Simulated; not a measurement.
# Te4Th2I4, PBE: a self-consistent calculation at fixed positions

Program: an electronic-structure code (development build), plane waves with its own PAW datasets. The cell is strained, with displaced atoms. It was generated, and needn't be a real material.

## Input

Lengths are in Å, energies in eV and positions fractional. Keys for the starting density, mixing and convergence are left out.

```yaml
crystal:
  lattice:
    - [7.401194, -0.191724, 0.024791]
    - [3.880429, -7.222483, 0.09046]
    - [2.691383, 0.008096, -7.04278]
  atoms:
    - { symbol: Te, position: [0.129266, 0.004825, 0.632347] }
    - { symbol: Te, position: [0.890301, 0.989459, 0.356095] }
    - { symbol: Th, position: [0.122567, 0.715013, 0.024211] }
    - { symbol: Th, position: [0.874066, 0.273266, 0.01511] }
    - { symbol: Te, position: [0.66506, 0.007006, 0.072723] }
    - { symbol: Te, position: [0.359893, 0.994636, 0.871711] }
    - { symbol: I, position: [0.45657, 0.566658, 0.248745] }
    - { symbol: I, position: [0.986087, 0.616982, 0.750252] }
    - { symbol: I, position: [0.593033, 0.407313, 0.764256] }
    - { symbol: I, position: [0.049851, 0.401447, 0.240053] }
kpoints:
  mp_grid: { grid: [3, 3, 3], shift: [0.0, 0.5, 0.5] }
magnetization:
  spin_polarized: false
scf:
  occupations: { method: gaussian, width: 0.023 }
  lower_state_search: "off"
hamiltonian:
  pseudopotentials: { kind: paw }
  xc: pbe
basis:
  ecutwfc: 420
```

## Result

- Free energy: -84447.1496 eV per cell, -8444.7150 eV per atom (its zero depends on the PAW datasets)
- Energy extrapolated to zero smearing: -84447.1496 eV per cell
- Valence electrons: 156
- k-points at the start of the run: 14
- Spin: not polarised

Electrons near each atom are the smooth valence density's integral over a sphere (radii in Å: Te 1.40, Th 1.40, I 1.40). The spheres may overlap, only waves up to 11 Å⁻¹ are summed, and the values aren't ionic charges.

| Atom | Electrons |
|---|---|
| Te 1 | 14.06 |
| Te 2 | 14.11 |
| Th 3 | 8.60 |
| Th 4 | 8.60 |
| Te 5 | 14.13 |
| Te 6 | 14.12 |
| I 7 | 15.20 |
| I 8 | 15.16 |
| I 9 | 15.17 |
| I 10 | 15.19 |

Long-wave Fourier components of the smooth valence density, as its integral over the cell times exp(-iG·r), in electrons:

| h k l | d, Å | Re | Im |
|---|---|---|---|
| 0 1 0 | 7.118 | 3.26 | -0.56 |
| 0 0 1 | 7.051 | 25.4 | 1.05 |
| 1 1 0 | 6.360 | 18.0 | 3.19 |
| 1 0 0 | 6.088 | 18.9 | 1.05 |
| 1 1 1 | 5.704 | -0.54 | 1.42 |
| 1 0 1 | 5.579 | -4.46 | 1.73 |
| 0 1 -1 | 5.065 | 2.58 | -7.19 |
| 0 1 1 | 4.955 | -3.92 | 3.65 |
| 1 1 -1 | 4.119 | -24.1 | 6.37 |
| 1 2 0 | 4.018 | -18.5 | -2.82 |
| 1 0 -1 | 4.014 | -20.3 | 7.02 |
| 1 -1 0 | 3.815 | -6.89 | -2.74 |
| 1 2 1 | 3.812 | 29.3 | -4.26 |
| 1 -1 1 | 3.702 | 27.4 | -4.58 |

This state isn't known to be the ground state.
